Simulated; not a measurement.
# Si2Cu2Ce2As2Cd2Ca, r2SCAN: a self-consistent calculation at fixed positions

Program: an electronic-structure code (development build), plane waves with its own PAW datasets. The cell is a stack of two films. It was generated, and needn't be a real material.

## Input

Lengths are in Å, energies in eV and positions fractional. Keys for the starting density, mixing and convergence are left out.

```yaml
crystal:
  lattice:
    - [4.399058, -0.004633, 0.000644]
    - [0.008119, -7.618477, 0.071485]
    - [0.001252, -0.079294, 8.397261]
  atoms:
    - { symbol: Si, position: [0.308951, 0.311761, 0.066775] }
    - { symbol: Si, position: [0.330681, 0.823093, 0.382726] }
    - { symbol: Cu, position: [0.321172, 0.815875, 0.070198] }
    - { symbol: Cu, position: [0.320069, 0.292805, 0.390933] }
    - { symbol: Ce, position: [0.804722, 0.55471, 0.24117] }
    - { symbol: Ce, position: [0.80543, 0.071922, 0.22202] }
    - { symbol: As, position: [0.464838, 0.250472, 0.855084] }
    - { symbol: As, position: [0.971337, 0.818611, 0.704565] }
    - { symbol: Cd, position: [0.45935, 0.662124, 0.856679] }
    - { symbol: Cd, position: [0.965677, 0.377102, 0.707505] }
    - { symbol: Ca, position: [0.410056, 0.036708, 0.600222] }
kpoints:
  mp_grid: { grid: [4, 3, 2], shift: [0.5, 0.0, 0.5] }
magnetization:
  spin_polarized: false
scf:
  occupations: { method: methfessel_paxton, width: 0.2311 }
  lower_state_search: standard
hamiltonian:
  pseudopotentials: { kind: paw }
  xc: r2scan
basis:
  ecutwfc: 500
```

## Result

- Free energy: -55804.3104 eV per cell, -5073.1191 eV per atom (its zero depends on the PAW datasets)
- Energy extrapolated to zero smearing: -55804.3311 eV per cell
- Valence electrons: 150
- k-points at the start of the run: 12
- Spin: not polarised

Electrons near each atom are the smooth valence density's integral over a sphere (radii in Å: Si 1.40, Cu 1.40, Ce 1.40, As 1.40, Cd 1.40, Ca 1.40). The spheres may overlap, only waves up to 11 Å⁻¹ are summed, and the values aren't ionic charges.

| Atom | Electrons |
|---|---|
| Si 1 | 3.75 |
| Si 2 | 3.17 |
| Cu 3 | 18.53 |
| Cu 4 | 18.35 |
| Ce 5 | 9.20 |
| Ce 6 | 9.25 |
| As 7 | 14.50 |
| As 8 | 13.92 |
| Cd 9 | 18.81 |
| Cd 10 | 18.67 |
| Ca 11 | 8.72 |

Long-wave Fourier components of the smooth valence density, as its integral over the cell times exp(-iG·r), in electrons:

| h k l | d, Å | Re | Im |
|---|---|---|---|
| 0 0 1 | 8.396 | 9.41 | 19.3 |
| 0 1 0 | 7.617 | -6.33 | -2.38 |
| 0 1 1 | 5.695 | -5.41 | 15.8 |
| 0 1 -1 | 5.590 | 2.52 | 34.7 |
| 1 0 0 | 4.399 | -17.3 | -25.6 |
| 0 0 2 | 4.198 | -26.7 | 6.62 |
| 1 0 1 | 3.897 | -22.6 | 2.17 |
| 1 0 -1 | 3.896 | -16.1 | -8.84 |
| 1 1 0 | 3.813 | -4.78 | -5.77 |
| 0 2 0 | 3.809 | -38.1 | 21.4 |
| 1 -1 0 | 3.806 | -4.92 | -4.76 |
| 0 1 2 | 3.706 | 32.2 | -14.1 |
| 0 1 -2 | 3.648 | -7.55 | 25.1 |
| 0 2 1 | 3.493 | -19.3 | -19.8 |

This state isn't known to be the ground state.
